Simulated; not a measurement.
# TbB2, r2SCAN: a self-consistent calculation at fixed positions

Program: an electronic-structure code (development build), plane waves with its own PAW datasets. The cell is a known structure type with other elements put in, then strained and with its atoms displaced. It was generated, and needn't be a real material.

## Input

Lengths are in Å, energies in eV and positions fractional. Keys for the starting density, mixing and convergence are left out.

```yaml
crystal:
  lattice:
    - [1.54703, 2.870807, 0.035801]
    - [-1.521324, 2.855966, 0.003289]
    - [0.037898, 0.026307, 3.905091]
  atoms:
    - { symbol: Tb, position: [0.976855, 0.030366, 0.050881] }
    - { symbol: B, position: [0.423866, 0.217746, 0.463223] }
    - { symbol: B, position: [0.675457, 0.642829, 0.548642] }
kpoints:
  mp_grid: { grid: [7, 7, 5], shift: [0.5, 0.5, 0.0] }
magnetization:
  spin_polarized: true
scf:
  occupations: { method: fermi_dirac }
hamiltonian:
  pseudopotentials: { kind: paw }
  xc: r2scan
basis:
  ecutwfc: 500
```

## Result

- Free energy: -10270.4642 eV per cell, -3423.4881 eV per atom (its zero depends on the PAW datasets)
- Energy extrapolated to zero smearing: -10270.4313 eV per cell
- Valence electrons: 25
- k-points at the start of the run: 123
- Spin: collinear
- Total spin moment of the cell: about 6.4 μB

Electrons near each atom are the smooth valence density's integral over a sphere (radii in Å: Tb 1.40, B 1.15). The spheres may overlap, only waves up to 11 Å⁻¹ are summed, and the values aren't ionic charges. The spin moments are the program's own, from other spheres that don't overlap.

| Atom | Electrons | Spin moment, μB |
|---|---|---|
| Tb 1 | 17.15 | 6.10 |
| B 2 | 3.25 | -0.01 |
| B 3 | 3.15 | -0.01 |

Long-wave Fourier components of the smooth valence density, as the integral over the cell of the density times exp(-iG·r), in electrons:

| h k l | d, Å | Re | Im |
|---|---|---|---|
| 0 0 1 | 3.904 | 9.28 | -4.23 |
| 1 1 0 | 2.863 | 9.60 | -0.68 |
| 1 0 0 | 2.715 | 8.75 | 2.08 |
| 0 1 0 | 2.694 | 9.82 | -2.23 |
| 1 1 1 | 2.324 | 9.75 | -3.10 |
| 1 1 -1 | 2.294 | 8.97 | 2.46 |
| 1 0 1 | 2.255 | 9.32 | -1.78 |
| 0 1 -1 | 2.229 | 9.18 | 1.43 |
| 0 1 1 | 2.206 | 7.25 | -4.14 |
| 1 0 -1 | 2.204 | 8.85 | 3.39 |
| 0 0 2 | 1.952 | 6.48 | -4.32 |
| 2 1 0 | 1.627 | 5.61 | 0.47 |
| 1 1 2 | 1.623 | 3.93 | -3.44 |
| 1 2 0 | 1.614 | 5.19 | -1.18 |

This state isn't known to be the ground state. An open f shell has many self-consistent states, and a run often ends in a higher one.
